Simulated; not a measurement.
# Li2Rh2Sn8, r2SCAN: a self-consistent calculation at fixed positions

Program: an electronic-structure code (development build), plane waves with its own PAW datasets. The cell is strained, with displaced atoms. It was generated, and needn't be a real material.

## Input

Lengths are in Å, energies in eV and positions fractional. Keys for the starting density, mixing and convergence are left out.

```yaml
crystal:
  lattice:
    - [-0.015414, 6.665523, 0.045681]
    - [6.670942, -0.015414, 0.036649]
    - [3.296151, 3.285652, -5.677298]
  atoms:
    - { symbol: Li, position: [0.988628, 0.003077, 0.003425] }
    - { symbol: Li, position: [0.505818, 0.512806, 0.983522] }
    - { symbol: Rh, position: [0.25148, 0.258592, 0.493879] }
    - { symbol: Rh, position: [0.747938, 0.757433, 0.501939] }
    - { symbol: Sn, position: [0.70792, 0.522265, 0.271461] }
    - { symbol: Sn, position: [0.526287, 0.043435, 0.264107] }
    - { symbol: Sn, position: [0.03496, 0.203653, 0.263688] }
    - { symbol: Sn, position: [0.206423, 0.708078, 0.273688] }
    - { symbol: Sn, position: [0.785796, 0.305602, 0.727952] }
    - { symbol: Sn, position: [0.974607, 0.80554, 0.720139] }
    - { symbol: Sn, position: [0.481948, 0.987449, 0.722097] }
    - { symbol: Sn, position: [0.288567, 0.472287, 0.737589] }
kpoints:
  mp_grid: { grid: [3, 3, 3], shift: [0.0, 0.0, 0.5] }
magnetization:
  spin_polarized: false
scf:
  occupations: { method: fermi_dirac }
  lower_state_search: "off"
hamiltonian:
  pseudopotentials: { kind: paw }
  xc: r2scan
basis:
  ecutwfc: 500
```

## Result

- Free energy: -61553.6459 eV per cell, -5129.4705 eV per atom (its zero depends on the PAW datasets)
- Energy extrapolated to zero smearing: -61553.6097 eV per cell
- Valence electrons: 152
- k-points at the start of the run: 14
- Spin: not polarised

Electrons near each atom are the smooth valence density's integral over a sphere (radii in Å: Li 1.40, Rh 1.40, Sn 1.40). The spheres may overlap, only waves up to 11 Å⁻¹ are summed, and the values aren't ionic charges.

| Atom | Electrons |
|---|---|
| Li 1 | 2.76 |
| Li 2 | 2.81 |
| Rh 3 | 16.29 |
| Rh 4 | 16.30 |
| Sn 5 | 12.22 |
| Sn 6 | 12.24 |
| Sn 7 | 12.26 |
| Sn 8 | 12.22 |
| Sn 9 | 12.25 |
| Sn 10 | 12.25 |
| Sn 11 | 12.25 |
| Sn 12 | 12.23 |

Long-wave Fourier components of the smooth valence density, as its integral over the cell times exp(-iG·r), in electrons:

| h k l | d, Å | Re | Im |
|---|---|---|---|
| 1 0 0 | 5.793 | -0.63 | 0.26 |
| 0 1 0 | 5.790 | 0.03 | -2.38 |
| 0 1 1 | 5.734 | -1.58 | -1.44 |
| 1 0 1 | 5.724 | -1.77 | -0.94 |
| 0 0 1 | 5.718 | -36.9 | -0.39 |
| 1 -1 0 | 4.726 | 8.49 | -1.30 |
| 1 1 1 | 4.704 | 7.16 | -1.72 |
| 1 1 0 | 3.664 | -18.2 | 2.88 |
| 1 -1 -1 | 3.646 | -17.0 | 0.61 |
| 1 -1 1 | 3.639 | -18.0 | 0.62 |
| 1 1 2 | 3.602 | -18.0 | 0.76 |
| 0 2 1 | 3.335 | -4.64 | -0.30 |
| 2 0 1 | 3.333 | -1.53 | 0.59 |
| 1 0 -1 | 3.329 | 1.45 | 0.22 |

This state isn't known to be the ground state.
